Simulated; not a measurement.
# Rh3In3Gd3, PBE: a self-consistent calculation at fixed positions

Program: an electronic-structure code (development build), plane waves with its own PAW datasets. The cell is a slab in vacuum. It was generated, and needn't be a real material.

## Input

Lengths are in Å, energies in eV and positions fractional. Keys for the starting density, mixing and convergence are left out.

```yaml
crystal:
  lattice:
    - [7.739523, 0.0, 0.0]
    - [0.017149, -3.982199, 0.0]
    - [0.0, 0.0, 19.572874]
  atoms:
    - { symbol: Rh, position: [0.846021, 0.1123, 0.324462] }
    - { symbol: Rh, position: [0.391688, 0.040073, 0.216626] }
    - { symbol: Rh, position: [0.840087, 0.499574, 0.109377] }
    - { symbol: In, position: [0.148313, 0.038032, 0.105514] }
    - { symbol: In, position: [0.711126, 0.050989, 0.009903] }
    - { symbol: In, position: [0.683752, 0.003683, 0.164588] }
    - { symbol: Gd, position: [0.423488, 0.431465, 0.09634] }
    - { symbol: Gd, position: [0.041284, 0.432393, 0.23464] }
    - { symbol: Gd, position: [0.553485, 0.522672, 0.303009] }
kpoints:
  mp_grid: { grid: [3, 5, 1], shift: [0.5, 0.5, 0.0] }
magnetization:
  spin_polarized: false
scf:
  occupations: { method: fermi_dirac }
  lower_state_search: "off"
hamiltonian:
  pseudopotentials: { kind: paw }
  xc: pbe
basis:
  ecutwfc: 420
```

## Result

- Free energy: -63976.9710 eV per cell, -7108.5523 eV per atom (its zero depends on the PAW datasets)
- Energy extrapolated to zero smearing: -63975.6260 eV per cell
- Valence electrons: 144
- k-points at the start of the run: 8
- Spin: not polarised

Electrons near each atom are the smooth valence density's integral over a sphere (radii in Å: Rh 1.40, In 1.40, Gd 1.40). The spheres may overlap, only waves up to 11 Å⁻¹ are summed, and the values aren't ionic charges.

| Atom | Electrons |
|---|---|
| Rh 1 | 16.05 |
| Rh 2 | 16.29 |
| Rh 3 | 16.23 |
| In 4 | 11.56 |
| In 5 | 11.36 |
| In 6 | 11.77 |
| Gd 7 | 15.98 |
| Gd 8 | 15.87 |
| Gd 9 | 15.85 |

Long-wave Fourier components of the smooth valence density, as its integral over the cell times exp(-iG·r), in electrons:

| h k l | d, Å | Re | Im |
|---|---|---|---|
| 0 0 1 | 19.573 | 48.8 | -106 |
| 0 0 2 | 9.786 | -36.0 | -42.3 |
| 1 0 0 | 7.739 | -9.35 | 22.9 |
| 1 0 1 | 7.197 | 5.97 | 8.92 |
| 1 0 -1 | 7.197 | -16.2 | -2.13 |
| 0 0 3 | 6.524 | -1.23 | -3.09 |
| 1 0 2 | 6.071 | -9.86 | 7.47 |
| 1 0 -2 | 6.071 | 10.8 | 2.14 |
| 1 0 3 | 4.988 | 3.12 | 20.4 |
| 1 0 -3 | 4.988 | -7.03 | 23.1 |
| 0 0 4 | 4.893 | -6.66 | -25.0 |
| 1 0 4 | 4.136 | 10.6 | -4.07 |
| 1 0 -4 | 4.136 | -17.2 | -7.27 |
| 0 1 0 | 3.982 | 0.60 | -26.0 |

This state isn't known to be the ground state.
